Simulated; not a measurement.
# BH3, BLYP: a self-consistent calculation at fixed positions

Program: an electronic-structure code (development build), plane waves with its own PAW datasets. The system is an isolated atom, molecule or cluster in a periodic box.

## Input

Lengths are in Å, energies in eV and positions fractional. Keys for the starting density, mixing and convergence are left out.

```yaml
crystal:
  lattice:
    - [10.748984, 0.0, 0.0]
    - [0.0, 10.916319, 0.0]
    - [0.0, 0.0, 10.250964]
  atoms:
    - { symbol: B, position: [0.48974453, 0.523347225, 0.495820175] }
    - { symbol: H, position: [0.465718558, 0.417867233, 0.486001611] }
    - { symbol: H, position: [0.424372389, 0.582132767, 0.555010426] }
    - { symbol: H, position: [0.575627611, 0.564903939, 0.444989574] }
kpoints:
  mp_grid: { grid: [1, 1, 1], shift: [0.0, 0.0, 0.0] }
magnetization:
  spin_polarized: false
scf:
  occupations: { method: fermi_dirac }
  lower_state_search: "off"
hamiltonian:
  pseudopotentials: { kind: paw }
  xc: blyp
basis:
  ecutwfc: 420
```

## Result

- Free energy: -203.5389 eV per cell, -50.8847 eV per atom (its zero depends on the PAW datasets)
- Energy extrapolated to zero smearing: -203.5389 eV per cell
- Valence electrons: 6
- k-points at the start of the run: 1
- Spin: not polarised

Electrons near each atom are the smooth valence density's integral over a sphere (radii in Å: B 1.15, H 0.66). The spheres may overlap, only waves up to 11 Å⁻¹ are summed, and the values aren't ionic charges.

| Atom | Electrons |
|---|---|
| B 1 | 3.25 |
| H 2 | 0.81 |
| H 3 | 0.85 |
| H 4 | 0.83 |

Long-wave Fourier components of the smooth valence density, as its integral over the cell times exp(-iG·r), in electrons:

| h k l | d, Å | Re | Im |
|---|---|---|---|
| 0 1 0 | 10.916 | -5.33 | 0.79 |
| 1 0 0 | 10.749 | -5.47 | -0.39 |
| 0 0 1 | 10.251 | -5.59 | -0.16 |
| 1 1 0 | 7.659 | 4.82 | -0.34 |
| 1 -1 0 | 7.659 | 4.91 | 0.99 |
| 0 1 1 | 7.473 | 4.89 | -0.54 |
| 0 1 -1 | 7.473 | 5.06 | -0.86 |
| 1 0 1 | 7.418 | 5.43 | 0.53 |
| 1 0 -1 | 7.418 | 4.77 | 0.22 |
| 1 1 1 | 6.136 | -4.72 | 0.28 |
| 1 1 -1 | 6.136 | -4.28 | 0.30 |
| 1 -1 1 | 6.136 | -4.96 | -1.20 |
| 1 -1 -1 | 6.136 | -4.23 | -0.61 |
| 0 2 0 | 5.458 | 3.67 | -1.29 |

This state isn't known to be the ground state.
